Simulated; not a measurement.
# Na4As8In4K8, r2SCAN: a self-consistent calculation at fixed positions

Program: an electronic-structure code (development build), plane waves with its own PAW datasets. The cell is disordered. It was generated, and needn't be a real material.

## Input

Lengths are in Å, energies in eV and positions fractional. Keys for the starting density, mixing and convergence are left out.

```yaml
crystal:
  lattice:
    - [9.500002, 0.208947, 1.538777]
    - [-0.390486, 8.063606, -0.00926]
    - [-0.671369, -1.228186, 9.490714]
  atoms:
    - { symbol: Na, position: [0.405385, 0.030464, 0.217901] }
    - { symbol: Na, position: [0.914031, 0.527375, 0.704745] }
    - { symbol: Na, position: [0.689853, 0.750745, 0.314232] }
    - { symbol: Na, position: [0.759802, 0.137285, 0.300642] }
    - { symbol: As, position: [0.17508, 0.497288, 0.831644] }
    - { symbol: As, position: [0.000984, 0.377169, 0.319706] }
    - { symbol: As, position: [0.45393, 0.659617, 0.832548] }
    - { symbol: As, position: [0.310659, 0.796665, 0.402018] }
    - { symbol: As, position: [0.966226, 0.968691, 0.103371] }
    - { symbol: As, position: [0.508164, 0.900529, 0.54869] }
    - { symbol: As, position: [0.517172, 0.519261, 0.046185] }
    - { symbol: As, position: [0.820164, 0.75973, 0.949744] }
    - { symbol: In, position: [0.65512, 0.037675, 0.011455] }
    - { symbol: In, position: [0.577162, 0.55552, 0.560851] }
    - { symbol: In, position: [0.681363, 0.839187, 0.737363] }
    - { symbol: In, position: [0.716462, 0.245314, 0.609342] }
    - { symbol: K, position: [0.164836, 0.683624, 0.135237] }
    - { symbol: K, position: [0.389037, 0.23495, 0.701341] }
    - { symbol: K, position: [0.193065, 0.237457, 0.043722] }
    - { symbol: K, position: [0.076447, 0.058822, 0.444555] }
    - { symbol: K, position: [0.214055, 0.834379, 0.717073] }
    - { symbol: K, position: [0.824375, 0.432874, 0.07927] }
    - { symbol: K, position: [0.928809, 0.107917, 0.806319] }
    - { symbol: K, position: [0.310299, 0.414077, 0.388846] }
kpoints:
  mp_grid: { grid: [2, 3, 2], shift: [0.5, 0.5, 0.5] }
magnetization:
  spin_polarized: false
scf:
  occupations: { method: methfessel_paxton, width: 0.021 }
  lower_state_search: "off"
hamiltonian:
  pseudopotentials: { kind: paw }
  xc: r2scan
basis:
  ecutwfc: 500
```

## Result

- Free energy: -79659.0272 eV per cell, -3319.1261 eV per atom (its zero depends on the PAW datasets)
- Energy extrapolated to zero smearing: -79659.0273 eV per cell
- Valence electrons: 280
- k-points at the start of the run: 6
- Spin: not polarised

Electrons near each atom are the smooth valence density's integral over a sphere (radii in Å: Na 1.40, As 1.40, In 1.40, K 1.40). The spheres may overlap, only waves up to 11 Å⁻¹ are summed, and the values aren't ionic charges.

| Atom | Electrons |
|---|---|
| Na 1 | 8.27 |
| Na 2 | 8.27 |
| Na 3 | 8.20 |
| Na 4 | 8.32 |
| As 5 | 13.93 |
| As 6 | 13.91 |
| As 7 | 13.92 |
| As 8 | 14.03 |
| As 9 | 13.96 |
| As 10 | 14.04 |
| As 11 | 13.80 |
| As 12 | 14.02 |
| In 13 | 11.44 |
| In 14 | 11.47 |
| In 15 | 11.57 |
| In 16 | 11.39 |
| K 17 | 7.89 |
| K 18 | 7.89 |
| K 19 | 7.90 |
| K 20 | 7.88 |
| K 21 | 7.91 |
| K 22 | 7.90 |
| K 23 | 7.90 |
| K 24 | 7.88 |

Long-wave Fourier components of the smooth valence density, as the integral over the cell of the density times exp(-iG·r), in electrons:

| h k l | d, Å | Re | Im |
|---|---|---|---|
| 1 0 0 | 9.589 | -16.0 | 14.0 |
| 0 0 1 | 9.484 | 10.6 | 10.0 |
| 0 1 0 | 8.008 | -1.82 | 26.4 |
| 1 0 1 | 7.044 | 13.7 | -6.96 |
| 0 1 -1 | 6.530 | 9.83 | 21.6 |
| 1 0 -1 | 6.477 | 29.8 | 31.5 |
| 1 -1 0 | 6.194 | 0.33 | 46.8 |
| 1 1 0 | 6.100 | 4.41 | -12.4 |
| 0 1 1 | 5.776 | -24.1 | -7.36 |
| 1 -1 1 | 5.583 | 27.2 | 8.68 |
| 1 1 -1 | 5.229 | 7.86 | 39.9 |
| 1 1 1 | 5.037 | -11.2 | 27.4 |
| 1 -1 -1 | 4.863 | 40.9 | -5.30 |
| 2 0 0 | 4.795 | 0.33 | -1.17 |

This state isn't known to be the ground state.
